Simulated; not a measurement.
# TbAg, a composed functional: a self-consistent calculation at fixed positions

Program: an electronic-structure code (development build), plane waves with its own PAW datasets. The cell is a known structure type with other elements put in, at an estimated volume. It was generated, and needn't be a real material.

## Input

Lengths are in Å, energies in eV and positions fractional. Keys for the starting density, mixing and convergence are left out.

```yaml
crystal:
  lattice:
    - [3.6159184, 0.0, 0.0]
    - [0.0, 3.6159184, 0.0]
    - [0.0, 0.0, 3.6159184]
  atoms:
    - { symbol: Tb, position: [0.0, 0.0, 0.0] }
    - { symbol: Ag, position: [0.5, 0.5, 0.5] }
kpoints:
  mp_grid: { grid: [5, 5, 5], shift: [0.5, 0.5, 0.5] }
magnetization:
  spin_polarized: false
scf:
  occupations: { method: fermi_dirac }
  lower_state_search: "off"
hamiltonian:
  pseudopotentials: { kind: paw }
  xc: { exchange: { rpw86: 0.67, pbe: 0.33 }, correlation: pbe }
basis:
  ecutwfc: 420
```

## Result

- Free energy: -17604.0351 eV per cell, -8802.0175 eV per atom (its zero depends on the PAW datasets)
- Energy extrapolated to zero smearing: -17603.6500 eV per cell
- Valence electrons: 38
- k-points at the start of the run: 10
- Spin: not polarised

Electrons near each atom are the smooth valence density's integral over a sphere (radii in Å: Tb 1.40, Ag 1.40). The spheres may overlap, only waves up to 11 Å⁻¹ are summed, and the values aren't ionic charges.

| Atom | Electrons |
|---|---|
| Tb 1 | 16.88 |
| Ag 2 | 18.16 |

Long-wave Fourier components of the smooth valence density, as its integral over the cell times exp(-iG·r), in electrons:

| h k l | d, Å | Re | Im |
|---|---|---|---|
| 0 0 1 | 3.616 | -1.03 | 0.00 |
| 0 1 0 | 3.616 | -1.03 | 0.00 |
| 1 0 0 | 3.616 | -1.03 | 0.00 |
| 0 1 1 | 2.557 | 21.2 | 0.00 |
| 0 1 -1 | 2.557 | 21.2 | 0.00 |
| 1 0 1 | 2.557 | 21.2 | 0.00 |
| 1 0 -1 | 2.557 | 21.2 | 0.00 |
| 1 1 0 | 2.557 | 21.2 | 0.00 |
| 1 -1 0 | 2.557 | 21.2 | 0.00 |
| 1 1 1 | 2.088 | -0.49 | 0.00 |
| 1 1 -1 | 2.088 | -0.49 | 0.00 |
| 1 -1 1 | 2.088 | -0.49 | 0.00 |
| 1 -1 -1 | 2.088 | -0.49 | 0.00 |
| 0 0 2 | 1.808 | 13.8 | 0.00 |

This state isn't known to be the ground state.
